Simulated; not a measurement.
# MoKRb2F6, a composed functional: a self-consistent calculation at fixed positions

Program: an electronic-structure code (development build), plane waves with its own PAW datasets. The cell is strained, with displaced atoms. It was generated, and needn't be a real material.

## Input

Lengths are in Å, energies in eV and positions fractional. Keys for the starting density, mixing and convergence are left out.

```yaml
crystal:
  lattice:
    - [0.018703, 4.474465, 4.518443]
    - [4.52067, 0.026848, 4.510298]
    - [4.519487, 4.465137, 0.028031]
  atoms:
    - { symbol: Mo, position: [0.979957, 0.004886, 0.025453] }
    - { symbol: K, position: [0.520689, 0.518597, 0.521956] }
    - { symbol: Rb, position: [0.226397, 0.210621, 0.29443] }
    - { symbol: Rb, position: [0.744094, 0.777859, 0.749088] }
    - { symbol: F, position: [0.771781, 0.248627, 0.20364] }
    - { symbol: F, position: [0.223613, 0.763696, 0.24626] }
    - { symbol: F, position: [0.266258, 0.709907, 0.790325] }
    - { symbol: F, position: [0.742383, 0.268861, 0.766591] }
    - { symbol: F, position: [0.237303, 0.214902, 0.764473] }
    - { symbol: F, position: [0.775611, 0.746789, 0.236861] }
kpoints:
  mp_grid: { grid: [4, 4, 4], shift: [0.0, 0.0, 0.5] }
magnetization:
  spin_polarized: false
scf:
  occupations: { method: gaussian, width: 0.2161 }
  lower_state_search: "off"
hamiltonian:
  pseudopotentials: { kind: paw }
  xc: { exchange: { pbe: 0.69, slater: 0.31 }, correlation: lyp }
basis:
  ecutwfc: 420
```

## Result

- Free energy: -17690.6994 eV per cell, -1769.0699 eV per atom (its zero depends on the PAW datasets)
- Energy extrapolated to zero smearing: -17690.5227 eV per cell
- Valence electrons: 83
- k-points at the start of the run: 32
- Spin: not polarised

Electrons near each atom are the smooth valence density's integral over a sphere (radii in Å: Mo 1.40, K 1.40, Rb 1.40, F 0.96). The spheres may overlap, only waves up to 11 Å⁻¹ are summed, and the values aren't ionic charges.

| Atom | Electrons |
|---|---|
| Mo 1 | 12.64 |
| K 2 | 8.26 |
| Rb 3 | 7.42 |
| Rb 4 | 7.42 |
| F 5 | 6.72 |
| F 6 | 6.67 |
| F 7 | 6.68 |
| F 8 | 6.69 |
| F 9 | 6.66 |
| F 10 | 6.70 |

Long-wave Fourier components of the smooth valence density, as its integral over the cell times exp(-iG·r), in electrons:

| h k l | d, Å | Re | Im |
|---|---|---|---|
| 1 1 1 | 5.212 | 7.98 | 2.17 |
| 1 0 0 | 5.183 | 7.05 | 2.25 |
| 0 1 0 | 5.170 | 6.06 | 0.62 |
| 0 0 1 | 5.168 | 7.37 | -0.37 |
| 0 1 1 | 4.511 | 17.4 | -4.60 |
| 1 1 0 | 4.500 | 18.1 | -2.95 |
| 1 0 1 | 4.456 | 17.0 | -4.23 |
| 1 2 1 | 3.193 | 10.3 | -8.63 |
| 2 1 1 | 3.179 | 10.6 | -3.56 |
| 1 0 -1 | 3.179 | 10.9 | 7.87 |
| 1 1 2 | 3.176 | 11.1 | -4.54 |
| 1 -1 0 | 3.164 | 11.3 | 0.32 |
| 0 1 -1 | 3.154 | 9.50 | 3.05 |
| 1 2 2 | 2.725 | 5.17 | 0.19 |

This state isn't known to be the ground state.
